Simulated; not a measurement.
# N4H8MnBr2, PBE: a self-consistent calculation at fixed positions

Program: an electronic-structure code (development build), plane waves with its own PAW datasets. The cell is a known structure type with other elements put in, then strained and with its atoms displaced. It was generated, and needn't be a real material.

## Input

Lengths are in Å, energies in eV and positions fractional. Keys for the starting density, mixing and convergence are left out.

```yaml
crystal:
  lattice:
    - [4.664071, 4.053346, -0.070697]
    - [4.666938, -4.056596, -0.015684]
    - [1.217471, 0.027982, -4.163982]
  atoms:
    - { symbol: "N", position: [0.242636, 0.85845, 0.602461] }
    - { symbol: "N", position: [0.149382, 0.758364, 0.400504] }
    - { symbol: "N", position: [0.752909, 0.133968, 0.374538] }
    - { symbol: "N", position: [0.83923, 0.241547, 0.626952] }
    - { symbol: H, position: [0.332902, 0.022519, 0.468594] }
    - { symbol: H, position: [0.002348, 0.661528, 0.531823] }
    - { symbol: H, position: [0.670999, 0.006871, 0.510034] }
    - { symbol: H, position: [0.992537, 0.314368, 0.475788] }
    - { symbol: Mn, position: [0.013898, 0.999271, 0.998032] }
    - { symbol: Br, position: [0.274256, 0.266191, 0.002392] }
    - { symbol: Br, position: [0.725408, 0.708721, 0.041685] }
    - { symbol: H, position: [0.348393, 0.721469, 0.720636] }
    - { symbol: H, position: [0.271419, 0.622292, 0.34886] }
    - { symbol: H, position: [0.645823, 0.261657, 0.31305] }
    - { symbol: H, position: [0.745419, 0.375405, 0.71172] }
kpoints:
  mp_grid: { grid: [3, 3, 4], shift: [0.0, 0.5, 0.0] }
magnetization:
  spin_polarized: false
scf:
  occupations: { method: fermi_dirac }
  lower_state_search: "off"
hamiltonian:
  pseudopotentials: { kind: paw }
  xc: pbe
basis:
  ecutwfc: 420
```

## Result

- Free energy: -11129.1089 eV per cell, -741.9406 eV per atom (its zero depends on the PAW datasets)
- Energy extrapolated to zero smearing: -11128.9810 eV per cell
- Valence electrons: 57
- k-points at the start of the run: 19
- Spin: not polarised

Electrons near each atom are the smooth valence density's integral over a sphere (radii in Å: N 1.02, H 0.66, Mn 1.40, Br 1.40). The spheres may overlap, only waves up to 11 Å⁻¹ are summed, and the values aren't ionic charges.

| Atom | Electrons |
|---|---|
| N 1 | 5.28 |
| N 2 | 5.35 |
| N 3 | 5.30 |
| N 4 | 5.17 |
| H 5 | 0.68 |
| H 6 | 0.77 |
| H 7 | 0.99 |
| H 8 | 0.81 |
| Mn 9 | 14.32 |
| Br 10 | 6.12 |
| Br 11 | 6.08 |
| H 12 | 0.81 |
| H 13 | 0.87 |
| H 14 | 1.02 |
| H 15 | 0.94 |

Long-wave Fourier components of the smooth valence density, as its integral over the cell times exp(-iG·r), in electrons:

| h k l | d, Å | Re | Im |
|---|---|---|---|
| 0 1 0 | 6.018 | 17.3 | -0.17 |
| 1 0 0 | 5.990 | 16.8 | -0.90 |
| 1 1 0 | 4.466 | 18.0 | -1.23 |
| 0 0 1 | 4.152 | 5.19 | -0.91 |
| 1 -1 0 | 4.055 | 5.15 | -1.82 |
| 1 0 1 | 3.795 | 8.21 | 0.13 |
| 0 1 1 | 3.758 | 7.52 | -0.97 |
| 1 1 1 | 3.606 | 1.85 | -0.47 |
| 0 1 -1 | 3.156 | 4.49 | -0.55 |
| 1 0 -1 | 3.127 | 4.97 | -1.02 |
| 0 2 0 | 3.009 | -3.32 | -1.28 |
| 2 0 0 | 2.995 | -5.25 | -2.04 |
| 1 -1 1 | 2.921 | 24.8 | -1.82 |
| 1 -1 -1 | 2.881 | 23.7 | -0.10 |

This state isn't known to be the ground state.
